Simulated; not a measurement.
# Al4O12La4, PBE +U: a self-consistent calculation at fixed positions

Program: an electronic-structure code (development build), plane waves with its own PAW datasets. The cell is a crystal's, with a point defect. It was generated, and needn't be a real material.

## Input

Lengths are in Å, energies in eV and positions fractional. Keys for the starting density, mixing and convergence are left out.

```yaml
crystal:
  lattice:
    - [3.7812636, 3.7812636, 0.0]
    - [-3.7812636, 3.7812636, 0.0]
    - [0.0, 0.0, 7.5625272]
  atoms:
    - { symbol: Al, position: [0.0, 0.0, 0.0] }
    - { symbol: Al, position: [0.0, 0.0, 0.5] }
    - { symbol: Al, position: [0.5, 0.5, 0.015115298] }
    - { symbol: Al, position: [0.5, 0.5, 0.484884702] }
    - { symbol: O, position: [0.25, 0.75, 0.0] }
    - { symbol: O, position: [0.25, 0.75, 0.5] }
    - { symbol: O, position: [0.75, 0.25, 0.0] }
    - { symbol: O, position: [0.75, 0.25, 0.5] }
    - { symbol: O, position: [0.25, 0.25, 0.0] }
    - { symbol: O, position: [0.25, 0.25, 0.5] }
    - { symbol: O, position: [0.75, 0.75, 0.0] }
    - { symbol: O, position: [0.75, 0.75, 0.5] }
    - { symbol: O, position: [0.0, 0.0, 0.25] }
    - { symbol: O, position: [0.0, 0.0, 0.75] }
    - { symbol: O, position: [0.5, 0.5, 0.25] }
    - { symbol: O, position: [0.5, 0.5, 0.75], spin: 1.0 }
    - { symbol: La, position: [0.5, 0.0, 0.25] }
    - { symbol: La, position: [0.5, 0.0, 0.75] }
    - { symbol: La, position: [0.0, 0.5, 0.25] }
    - { symbol: La, position: [0.0, 0.5, 0.75] }
kpoints:
  mp_grid: { grid: [4, 4, 3], shift: [0.5, 0.5, 0.0] }
magnetization:
  spin_polarized: true
scf:
  occupations: { method: fermi_dirac }
hamiltonian:
  pseudopotentials: { kind: paw }
  xc: pbe
  hubbard:
    projectors: all-electron-ortho-atomic
    sites: [{ species: O, l: p, u_eff: 7.72 }]
basis:
  ecutwfc: 420
total_charge: 1
```

## Result

- Free energy: -33971.1224 eV per cell, -1698.5561 eV per atom (its zero depends on the PAW datasets)
- Energy extrapolated to zero smearing: -33971.1223 eV per cell
- Valence electrons: 127
- k-points at the start of the run: 24 (the crystal's symmetry wasn't imposed)
- Spin: collinear
- Total spin moment of the cell: about 1.0 μB

Electrons near each atom are the smooth valence density's integral over a sphere (radii in Å: Al 1.40, O 0.95, La 1.40). The spheres may overlap, only waves up to 11 Å⁻¹ are summed, and the values aren't ionic charges. The spin moments are the program's own, from other spheres that don't overlap.

| Atom | Electrons | Spin moment, μB |
|---|---|---|
| Al 1 | 4.01 | 0.00 |
| Al 2 | 4.01 | 0.00 |
| Al 3 | 4.10 | 0.00 |
| Al 4 | 4.10 | 0.00 |
| O 5 | 5.90 | 0.00 |
| O 6 | 5.90 | 0.00 |
| O 7 | 5.90 | 0.00 |
| O 8 | 5.90 | 0.00 |
| O 9 | 5.90 | 0.03 |
| O 10 | 5.90 | 0.03 |
| O 11 | 5.90 | 0.03 |
| O 12 | 5.90 | 0.03 |
| O 13 | 5.90 | 0.01 |
| O 14 | 5.90 | 0.00 |
| O 15 | 5.98 | 0.00 |
| O 16 | 5.60 | 0.75 |
| La 17 | 8.02 | 0.00 |
| La 18 | 8.02 | 0.00 |
| La 19 | 8.02 | 0.00 |
| La 20 | 8.02 | 0.00 |

Long-wave Fourier components of the smooth valence density, as its integral over the cell times exp(-iG·r), in electrons:

| h k l | d, Å | Re | Im |
|---|---|---|---|
| 0 0 1 | 7.562 | 0.00 | -0.62 |
| 0 1 0 | 5.348 | 0.29 | 0.00 |
| 1 0 0 | 5.348 | 0.29 | 0.00 |
| 0 1 1 | 4.366 | 0.00 | 0.53 |
| 0 1 -1 | 4.366 | 0.00 | -0.53 |
| 1 0 1 | 4.366 | 0.00 | 0.53 |
| 1 0 -1 | 4.366 | 0.00 | -0.53 |
| 0 0 2 | 3.781 | 2.79 | 0.00 |
| 1 1 0 | 3.781 | 2.32 | 0.00 |
| 1 -1 0 | 3.781 | 2.09 | 0.00 |
| 1 1 1 | 3.382 | 0.00 | -0.33 |
| 1 1 -1 | 3.382 | 0.00 | 0.33 |
| 1 -1 1 | 3.382 | 0.00 | -0.45 |
| 1 -1 -1 | 3.382 | 0.00 | 0.45 |

This state isn't known to be the ground state.
